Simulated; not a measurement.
# Tm2Pd2Na2H6, PBE: a self-consistent calculation at fixed positions

Program: an electronic-structure code (development build), plane waves with its own PAW datasets. The cell is a slab in vacuum. It was generated, and needn't be a real material.

## Input

Lengths are in Å, energies in eV and positions fractional. Keys for the starting density, mixing and convergence are left out.

```yaml
crystal:
  lattice:
    - [5.635087, 0.0, 0.0]
    - [-0.129924, -5.719042, 0.0]
    - [0.0, 0.0, 16.854587]
  atoms:
    - { symbol: Tm, position: [0.727637, 0.282821, 0.052276] }
    - { symbol: Tm, position: [0.755555, 0.782772, 0.244443] }
    - { symbol: Pd, position: [0.791875, 0.232315, 0.251195] }
    - { symbol: Pd, position: [0.728337, 0.766878, 0.048287] }
    - { symbol: Na, position: [0.240302, 0.007831, 0.148665] }
    - { symbol: Na, position: [0.264936, 0.490899, 0.15761] }
    - { symbol: H, position: [0.456672, 0.302474, 0.186091] }
    - { symbol: H, position: [0.237545, 0.754587, 0.243426] }
    - { symbol: H, position: [0.020408, 0.252187, 0.182432] }
    - { symbol: H, position: [0.999381, 0.74208, 0.094755] }
    - { symbol: H, position: [0.226711, 0.238895, 0.053897] }
    - { symbol: H, position: [0.450066, 0.733145, 0.105057] }
kpoints:
  mp_grid: { grid: [3, 3, 1], shift: [0.5, 0.5, 0.0] }
magnetization:
  spin_polarized: false
scf:
  occupations: { method: fermi_dirac }
  lower_state_search: "off"
hamiltonian:
  pseudopotentials: { kind: paw }
  xc: pbe
basis:
  ecutwfc: 420
```

## Result

- Free energy: -42833.9764 eV per cell, -3569.4980 eV per atom (its zero depends on the PAW datasets)
- Energy extrapolated to zero smearing: -42833.5509 eV per cell
- Valence electrons: 106
- k-points at the start of the run: 5
- Spin: not polarised

Electrons near each atom are the smooth valence density's integral over a sphere (radii in Å: Tm 1.40, Pd 1.40, Na 1.40, H 0.66). The spheres may overlap, only waves up to 11 Å⁻¹ are summed, and the values aren't ionic charges.

| Atom | Electrons |
|---|---|
| Tm 1 | 20.76 |
| Tm 2 | 20.82 |
| Pd 3 | 17.27 |
| Pd 4 | 17.30 |
| Na 5 | 8.50 |
| Na 6 | 8.70 |
| H 7 | 0.63 |
| H 8 | 0.60 |
| H 9 | 0.67 |
| H 10 | 0.64 |
| H 11 | 0.60 |
| H 12 | 0.64 |

Long-wave Fourier components of the smooth valence density, as its integral over the cell times exp(-iG·r), in electrons:

| h k l | d, Å | Re | Im |
|---|---|---|---|
| 0 0 1 | 16.855 | 52.6 | -71.8 |
| 0 0 2 | 8.427 | -14.3 | -44.3 |
| 0 1 0 | 5.719 | 3.12 | -0.79 |
| 1 0 0 | 5.634 | -0.05 | 51.7 |
| 0 0 3 | 5.618 | 1.52 | 1.44 |
| 0 1 1 | 5.416 | -0.43 | -7.61 |
| 0 1 -1 | 5.416 | -3.44 | 1.25 |
| 1 0 1 | 5.343 | 26.3 | 20.3 |
| 1 0 -1 | 5.343 | -35.3 | 26.5 |
| 0 1 2 | 4.732 | -8.67 | -4.60 |
| 0 1 -2 | 4.732 | -4.13 | -7.12 |
| 1 0 2 | 4.684 | -2.17 | 2.21 |
| 1 0 -2 | 4.684 | -13.8 | -3.71 |
| 0 0 4 | 4.214 | 30.7 | -19.6 |

This state isn't known to be the ground state.
